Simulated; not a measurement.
# Ni2Pb2Cl2O8, a composed functional: a self-consistent calculation at fixed positions

Program: an electronic-structure code (development build), plane waves with its own PAW datasets. The cell is a known structure type with other elements put in, at an estimated volume. It was generated, and needn't be a real material.

## Input

Lengths are in Å, energies in eV and positions fractional. Keys for the starting density, mixing and convergence are left out.

```yaml
crystal:
  lattice:
    - [5.566121, 0.0, 0.0]
    - [0.0, 9.249658, 0.0]
    - [0.0, 0.0, 4.376068]
  atoms:
    - { symbol: Ni, position: [0.0, 0.13176, 0.24821] }
    - { symbol: Ni, position: [0.5, 0.86824, 0.74821] }
    - { symbol: Pb, position: [0.5, 0.32266, 0.7156] }
    - { symbol: Pb, position: [0.0, 0.67734, 0.2156] }
    - { symbol: Cl, position: [0.5, 0.5359, 0.1625] }
    - { symbol: Cl, position: [0.0, 0.4641, 0.6625] }
    - { symbol: O, position: [0.0, 0.9567, 0.143] }
    - { symbol: O, position: [0.5, 0.0433, 0.643] }
    - { symbol: O, position: [0.2526, 0.2225, 0.139] }
    - { symbol: O, position: [0.2474, 0.7775, 0.639] }
    - { symbol: O, position: [0.7474, 0.2225, 0.139] }
    - { symbol: O, position: [0.7526, 0.7775, 0.639] }
    - { symbol: O, position: [0.0, 0.133, 0.622] }
    - { symbol: O, position: [0.5, 0.867, 0.122] }
kpoints:
  mp_grid: { grid: [3, 2, 4], shift: [0.5, 0.0, 0.0] }
magnetization:
  spin_polarized: false
scf:
  occupations: { method: fermi_dirac }
  lower_state_search: "off"
hamiltonian:
  pseudopotentials: { kind: paw }
  xc:
    exchange: { pbe: { weight: 1.0, kappa: 0.909, mu: 0.1626 } }
    correlation: lda
basis:
  ecutwfc: 420
```

## Result

- Free energy: -42232.4997 eV per cell, -3016.6071 eV per atom (its zero depends on the PAW datasets)
- Energy extrapolated to zero smearing: -42232.3181 eV per cell
- Valence electrons: 126
- k-points at the start of the run: 12
- Spin: not polarised

Electrons near each atom are the smooth valence density's integral over a sphere (radii in Å: Ni 1.38, Pb 1.40, Cl 1.28, O 0.95). The spheres may overlap, only waves up to 11 Å⁻¹ are summed, and the values aren't ionic charges.

| Atom | Electrons |
|---|---|
| Ni 1 | 19.98 |
| Ni 2 | 19.98 |
| Pb 3 | 11.72 |
| Pb 4 | 11.72 |
| Cl 5 | 6.20 |
| Cl 6 | 6.20 |
| O 7 | 5.49 |
| O 8 | 5.49 |
| O 9 | 5.53 |
| O 10 | 5.53 |
| O 11 | 5.53 |
| O 12 | 5.53 |
| O 13 | 5.52 |
| O 14 | 5.52 |

Long-wave Fourier components of the smooth valence density, as its integral over the cell times exp(-iG·r), in electrons:

| h k l | d, Å | Re | Im |
|---|---|---|---|
| 0 1 0 | 9.250 | 22.4 | 0.00 |
| 1 1 0 | 4.769 | 0.00 | -11.4 |
| 1 -1 0 | 4.769 | 0.00 | 11.4 |
| 0 2 0 | 4.625 | -17.5 | 0.00 |
| 0 1 1 | 3.956 | -11.7 | -1.28 |
| 0 1 -1 | 3.956 | 11.7 | -1.28 |
| 1 2 0 | 3.557 | 0.00 | -42.6 |
| 1 -2 0 | 3.557 | 0.00 | 42.6 |
| 1 0 1 | 3.440 | -1.58 | -37.9 |
| 1 0 -1 | 3.440 | -1.58 | 37.9 |
| 1 1 1 | 3.224 | 3.62 | -20.7 |
| 1 1 -1 | 3.224 | 3.62 | 20.7 |
| 1 -1 1 | 3.224 | 3.62 | -20.7 |
| 1 -1 -1 | 3.224 | 3.62 | 20.7 |

This state isn't known to be the ground state.
